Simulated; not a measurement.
# F6TiK2, a composed functional: a self-consistent calculation at fixed positions

Program: an electronic-structure code (development build), plane waves with its own PAW datasets. The cell is strained, with displaced atoms. It was generated, and needn't be a real material.

## Input

Lengths are in Å, energies in eV and positions fractional. Keys for the starting density, mixing and convergence are left out.

```yaml
crystal:
  lattice:
    - [5.797836, -0.030454, 0.032699]
    - [-2.925292, 4.921639, 0.060139]
    - [0.02664, 0.071955, 4.575395]
  atoms:
    - { symbol: F, position: [0.158359, 0.839182, 0.25431] }
    - { symbol: F, position: [0.159173, 0.308563, 0.243256] }
    - { symbol: F, position: [0.692294, 0.842634, 0.241505] }
    - { symbol: F, position: [0.845086, 0.156388, 0.756564] }
    - { symbol: F, position: [0.31146, 0.153721, 0.756811] }
    - { symbol: F, position: [0.842818, 0.683018, 0.759687] }
    - { symbol: Ti, position: [0.000367, 0.000257, 0.996256] }
    - { symbol: K, position: [0.337848, 0.670537, 0.70743] }
    - { symbol: K, position: [0.663092, 0.334026, 0.302138] }
kpoints:
  mp_grid: { grid: [4, 4, 4], shift: [0.0, 0.5, 0.5] }
magnetization:
  spin_polarized: false
scf:
  occupations: { method: gaussian, width: 0.0605 }
  lower_state_search: "off"
hamiltonian:
  pseudopotentials: { kind: paw }
  xc: { exchange: { slater: 0.19, pbe: 0.81 }, correlation: pbe }
basis:
  ecutwfc: 420
```

## Result

- Free energy: -10373.1263 eV per cell, -1152.5696 eV per atom (its zero depends on the PAW datasets)
- Energy extrapolated to zero smearing: -10373.1263 eV per cell
- Valence electrons: 72
- k-points at the start of the run: 32
- Spin: not polarised

Electrons near each atom are the smooth valence density's integral over a sphere (radii in Å: F 0.96, Ti 1.40, K 1.40). The spheres may overlap, only waves up to 11 Å⁻¹ are summed, and the values aren't ionic charges.

| Atom | Electrons |
|---|---|
| F 1 | 6.68 |
| F 2 | 6.69 |
| F 3 | 6.71 |
| F 4 | 6.70 |
| F 5 | 6.71 |
| F 6 | 6.69 |
| Ti 7 | 12.07 |
| K 8 | 7.83 |
| K 9 | 7.83 |

Long-wave Fourier components of the smooth valence density, as the integral over the cell of the density times exp(-iG·r), in electrons:

| h k l | d, Å | Re | Im |
|---|---|---|---|
| 1 -1 0 | 5.015 | 12.1 | -0.39 |
| 1 0 0 | 4.967 | 11.7 | -0.08 |
| 0 1 0 | 4.904 | 11.8 | 0.16 |
| 0 0 1 | 4.574 | 6.47 | 0.29 |
| 1 0 1 | 3.409 | 10.1 | 0.31 |
| 0 1 1 | 3.398 | 8.78 | 0.28 |
| 1 -1 -1 | 3.389 | 10.7 | 0.84 |
| 1 -1 1 | 3.369 | 9.02 | 0.37 |
| 1 0 -1 | 3.322 | 9.00 | 0.06 |
| 0 1 -1 | 3.294 | 9.77 | -0.16 |
| 2 -1 0 | 2.899 | 6.34 | 0.39 |
| 1 -2 0 | 2.861 | 6.18 | 0.92 |
| 1 1 0 | 2.835 | 6.16 | -0.37 |
| 2 -2 0 | 2.507 | -12.0 | 0.63 |

This state isn't known to be the ground state.
